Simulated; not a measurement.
# Ag6Tl4, revPBE: a self-consistent calculation at fixed positions

Program: an electronic-structure code (development build), plane waves with its own PAW datasets. The system is an isolated atom, molecule or cluster in a periodic box.

## Input

Lengths are in Å, energies in eV and positions fractional. Keys for the starting density, mixing and convergence are left out.

```yaml
crystal:
  lattice:
    - [14.67271, 0.0, 0.0]
    - [0.0, 19.079138, 0.0]
    - [0.0, 0.0, 16.441974]
  atoms:
    - { symbol: Ag, position: [0.503555803, 0.499784385, 0.497471418] }
    - { symbol: Tl, position: [0.448362966, 0.538147838, 0.352582902] }
    - { symbol: Tl, position: [0.374679635, 0.447582135, 0.591589848] }
    - { symbol: Tl, position: [0.625320365, 0.402529991, 0.477055299] }
    - { symbol: Ag, position: [0.569899715, 0.441197416, 0.334361662] }
    - { symbol: Tl, position: [0.563166806, 0.612446127, 0.570521072] }
    - { symbol: Ag, position: [0.433186969, 0.561600346, 0.665638338] }
    - { symbol: Ag, position: [0.509836979, 0.651402843, 0.427018555] }
    - { symbol: Ag, position: [0.442015979, 0.711854613, 0.590747822] }
    - { symbol: Ag, position: [0.562797391, 0.288145387, 0.404464063] }
kpoints:
  mp_grid: { grid: [1, 1, 1], shift: [0.0, 0.0, 0.0] }
magnetization:
  spin_polarized: false
scf:
  occupations: { method: fermi_dirac }
  lower_state_search: "off"
hamiltonian:
  pseudopotentials: { kind: paw }
  xc: revpbe
basis:
  ecutwfc: 420
```

## Result

- Free energy: -91387.2998 eV per cell, -9138.7300 eV per atom (its zero depends on the PAW datasets)
- Energy extrapolated to zero smearing: -91387.1338 eV per cell
- Valence electrons: 166
- k-points at the start of the run: 1
- Spin: not polarised

Electrons near each atom are the smooth valence density's integral over a sphere (radii in Å: Ag 1.40, Tl 1.40). The spheres may overlap, only waves up to 11 Å⁻¹ are summed, and the values aren't ionic charges.

| Atom | Electrons |
|---|---|
| Ag 1 | 18.29 |
| Tl 2 | 11.38 |
| Tl 3 | 11.28 |
| Tl 4 | 11.38 |
| Ag 5 | 18.08 |
| Tl 6 | 11.46 |
| Ag 7 | 18.04 |
| Ag 8 | 18.04 |
| Ag 9 | 17.93 |
| Ag 10 | 17.92 |

Long-wave Fourier components of the smooth valence density, as its integral over the cell times exp(-iG·r), in electrons:

| h k l | d, Å | Re | Im |
|---|---|---|---|
| 0 1 0 | 19.079 | -118 | 15.5 |
| 0 0 1 | 16.442 | -128 | -8.68 |
| 1 0 0 | 14.673 | -147 | 3.33 |
| 0 1 1 | 12.455 | 63.6 | -6.66 |
| 0 1 -1 | 12.455 | 114 | -18.5 |
| 1 1 0 | 11.631 | 122 | -18.1 |
| 1 -1 0 | 11.631 | 85.8 | 17.6 |
| 1 0 1 | 10.947 | 135 | 4.36 |
| 1 0 -1 | 10.947 | 91.2 | -14.8 |
| 0 2 0 | 9.540 | 32.6 | -16.4 |
| 1 1 1 | 9.495 | -83.7 | 6.06 |
| 1 1 -1 | 9.495 | -98.2 | 28.4 |
| 1 -1 1 | 9.495 | -102 | -15.0 |
| 1 -1 -1 | 9.495 | -27.2 | -9.83 |

This state isn't known to be the ground state.
